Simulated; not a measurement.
# SiFe2Mn, a composed functional: a self-consistent calculation at fixed positions

Program: an electronic-structure code (development build), plane waves with its own PAW datasets. The cell is a known structure type with other elements put in, at an estimated volume. It was generated, and needn't be a real material.

## Input

Lengths are in Å, energies in eV and positions fractional. Keys for the starting density, mixing and convergence are left out.

```yaml
crystal:
  lattice:
    - [0.0, 2.79583658, 2.79583658]
    - [2.79583658, 0.0, 2.79583658]
    - [2.79583658, 2.79583658, 0.0]
  atoms:
    - { symbol: Si, position: [0.5, 0.5, 0.5] }
    - { symbol: Fe, position: [0.25, 0.25, 0.25] }
    - { symbol: Fe, position: [0.75, 0.75, 0.75] }
    - { symbol: Mn, position: [0.0, 0.0, 0.0] }
kpoints:
  mp_grid: { grid: [6, 6, 6], shift: [0.0, 0.0, 0.0] }
magnetization:
  spin_polarized: false
scf:
  occupations: { method: gaussian, width: 0.2428 }
  lower_state_search: "off"
hamiltonian:
  pseudopotentials: { kind: paw }
  xc: { exchange: b88, correlation: lda }
basis:
  ecutwfc: 420
```

## Result

- Free energy: -13615.4955 eV per cell, -3403.8739 eV per atom (its zero depends on the PAW datasets)
- Energy extrapolated to zero smearing: -13615.3345 eV per cell
- Valence electrons: 51
- k-points at the start of the run: 16
- Spin: not polarised

Electrons near each atom are the smooth valence density's integral over a sphere (radii in Å: Si 1.40, Fe 1.40, Mn 1.40). The spheres may overlap, only waves up to 11 Å⁻¹ are summed, and the values aren't ionic charges.

| Atom | Electrons |
|---|---|
| Si 1 | 3.96 |
| Fe 2 | 16.31 |
| Fe 3 | 16.31 |
| Mn 4 | 15.09 |

Long-wave Fourier components of the smooth valence density, as its integral over the cell times exp(-iG·r), in electrons:

| h k l | d, Å | Re | Im |
|---|---|---|---|
| 1 1 1 | 3.228 | 9.59 | 0.00 |
| 0 1 0 | 3.228 | 9.59 | 0.00 |
| 1 0 0 | 3.228 | 9.59 | 0.00 |
| 0 0 1 | 3.228 | 9.59 | 0.00 |
| 0 1 1 | 2.796 | -11.2 | 0.00 |
| 1 0 1 | 2.796 | -11.2 | 0.00 |
| 1 1 0 | 2.796 | -11.2 | 0.00 |
| 0 1 -1 | 1.977 | 24.0 | 0.00 |
| 1 0 -1 | 1.977 | 24.0 | 0.00 |
| 1 1 2 | 1.977 | 24.0 | 0.00 |
| 1 2 1 | 1.977 | 24.0 | 0.00 |
| 1 -1 0 | 1.977 | 24.0 | 0.00 |
| 2 1 1 | 1.977 | 24.0 | 0.00 |
| 2 2 1 | 1.686 | 6.30 | 0.00 |

This state isn't known to be the ground state.
